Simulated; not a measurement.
# Pt2Cl8, PBE: a self-consistent calculation at fixed positions

Program: an electronic-structure code (development build), plane waves with its own PAW datasets. The cell is a known structure type with other elements put in, then strained and with its atoms displaced. It was generated, and needn't be a real material.

## Input

Lengths are in Å, energies in eV and positions fractional. Keys for the starting density, mixing and convergence are left out.

```yaml
crystal:
  lattice:
    - [0.028799, 5.984206, 3.695498]
    - [0.01139, -5.91564, 3.584054]
    - [6.215798, -0.025292, -3.606039]
  atoms:
    - { symbol: Pt, position: [0.979322, 0.000406, 0.997083] }
    - { symbol: Pt, position: [0.749046, 0.242718, 0.517432] }
    - { symbol: Cl, position: [0.273309, 0.012888, 0.323988] }
    - { symbol: Cl, position: [0.681342, 0.959468, 0.676301] }
    - { symbol: Cl, position: [0.688875, 0.905716, 0.169402] }
    - { symbol: Cl, position: [0.740529, 0.527232, 0.827645] }
    - { symbol: Cl, position: [0.765131, 0.508528, 0.353049] }
    - { symbol: Cl, position: [0.160055, 0.441729, 0.6712] }
    - { symbol: Cl, position: [0.218731, 0.43646, 0.183416] }
    - { symbol: Cl, position: [0.201593, 0.983133, 0.805752] }
kpoints:
  mp_grid: { grid: [3, 3, 3], shift: [0.5, 0.0, 0.5] }
magnetization:
  spin_polarized: false
scf:
  occupations: { method: fermi_dirac }
  lower_state_search: "off"
hamiltonian:
  pseudopotentials: { kind: paw }
  xc: pbe
basis:
  ecutwfc: 420
```

## Result

- Free energy: -33683.6303 eV per cell, -3368.3630 eV per atom (its zero depends on the PAW datasets)
- Energy extrapolated to zero smearing: -33683.4997 eV per cell
- Valence electrons: 92
- k-points at the start of the run: 14
- Spin: not polarised

Electrons near each atom are the smooth valence density's integral over a sphere (radii in Å: Pt 1.40, Cl 1.28). The spheres may overlap, only waves up to 11 Å⁻¹ are summed, and the values aren't ionic charges.

| Atom | Electrons |
|---|---|
| Pt 1 | 16.61 |
| Pt 2 | 16.65 |
| Cl 3 | 6.04 |
| Cl 4 | 6.12 |
| Cl 5 | 6.04 |
| Cl 6 | 6.04 |
| Cl 7 | 6.07 |
| Cl 8 | 6.11 |
| Cl 9 | 6.06 |
| Cl 10 | 6.09 |

Long-wave Fourier components of the smooth valence density, as its integral over the cell times exp(-iG·r), in electrons:

| h k l | d, Å | Re | Im |
|---|---|---|---|
| 0 0 1 | 6.236 | -1.50 | 2.63 |
| 1 -1 0 | 5.949 | 1.93 | 2.42 |
| 1 0 0 | 5.620 | 15.8 | 17.3 |
| 1 0 -1 | 5.572 | 17.4 | -16.3 |
| 0 1 0 | 5.538 | 15.3 | -13.5 |
| 0 1 -1 | 5.504 | 13.6 | 15.4 |
| 1 -1 1 | 4.310 | 30.1 | 0.09 |
| 1 -1 -1 | 4.298 | 29.3 | 4.66 |
| 1 1 -1 | 3.639 | 0.92 | -2.03 |
| 1 0 1 | 3.481 | 9.25 | -7.87 |
| 0 1 1 | 3.458 | 12.8 | 13.9 |
| 1 0 -2 | 3.446 | 9.88 | 14.3 |
| 0 1 -2 | 3.433 | 13.7 | -11.1 |
| 2 -1 0 | 3.386 | 10.9 | -9.40 |

This state isn't known to be the ground state.
